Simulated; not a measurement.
# LiEuCr, r2SCAN: a self-consistent calculation at fixed positions

Program: an electronic-structure code (development build), plane waves with its own PAW datasets. The cell is a known structure type with other elements put in, at an estimated volume. It was generated, and needn't be a real material.

## Input

Lengths are in Å, energies in eV and positions fractional. Keys for the starting density, mixing and convergence are left out.

```yaml
crystal:
  lattice:
    - [0.0, 5.009796, 0.0]
    - [5.009796, 0.0, 0.0]
    - [2.504898, 2.504898, -5.273142]
  atoms:
    - { symbol: Li, position: [0.0, 0.0, 0.0] }
    - { symbol: Eu, position: [0.25, 0.75, 0.5] }
    - { symbol: Cr, position: [0.5, 0.5, 0.0] }
kpoints:
  mp_grid: { grid: [4, 4, 4], shift: [0.0, 0.0, 0.5] }
magnetization:
  spin_polarized: false
scf:
  occupations: { method: fermi_dirac }
  lower_state_search: "off"
hamiltonian:
  pseudopotentials: { kind: paw }
  xc: r2scan
basis:
  ecutwfc: 500
```

## Result

- Free energy: -12353.4677 eV per cell, -4117.8226 eV per atom (its zero depends on the PAW datasets)
- Energy extrapolated to zero smearing: -12353.1988 eV per cell
- Valence electrons: 34
- k-points at the start of the run: 11
- Spin: not polarised

Electrons near each atom are the smooth valence density's integral over a sphere (radii in Å: Li 1.40, Eu 1.40, Cr 1.40). The spheres may overlap, only waves up to 11 Å⁻¹ are summed, and the values aren't ionic charges.

| Atom | Electrons |
|---|---|
| Li 1 | 2.34 |
| Eu 2 | 14.60 |
| Cr 3 | 12.67 |

Long-wave Fourier components of the smooth valence density, as its integral over the cell times exp(-iG·r), in electrons:

| h k l | d, Å | Re | Im |
|---|---|---|---|
| 0 0 1 | 5.273 | 1.01 | 0.00 |
| 0 1 0 | 4.525 | -9.26 | 12.6 |
| 0 1 1 | 4.525 | -9.26 | -12.6 |
| 1 0 0 | 4.525 | -9.26 | -12.6 |
| 1 0 1 | 4.525 | -9.26 | 12.6 |
| 1 1 1 | 3.542 | 1.11 | 0.00 |
| 1 -1 0 | 3.542 | 1.11 | 0.00 |
| 1 1 0 | 2.941 | 20.5 | 0.00 |
| 1 1 2 | 2.941 | 20.5 | 0.00 |
| 1 -1 1 | 2.941 | 20.5 | 0.00 |
| 1 -1 -1 | 2.941 | 20.5 | 0.00 |
| 0 1 2 | 2.878 | -7.25 | 9.27 |
| 0 1 -1 | 2.878 | -7.25 | -9.27 |
| 1 0 2 | 2.878 | -7.25 | -9.27 |

A later search on this cell and these settings reached a state 117 meV per atom lower, so the state above isn't the ground state.
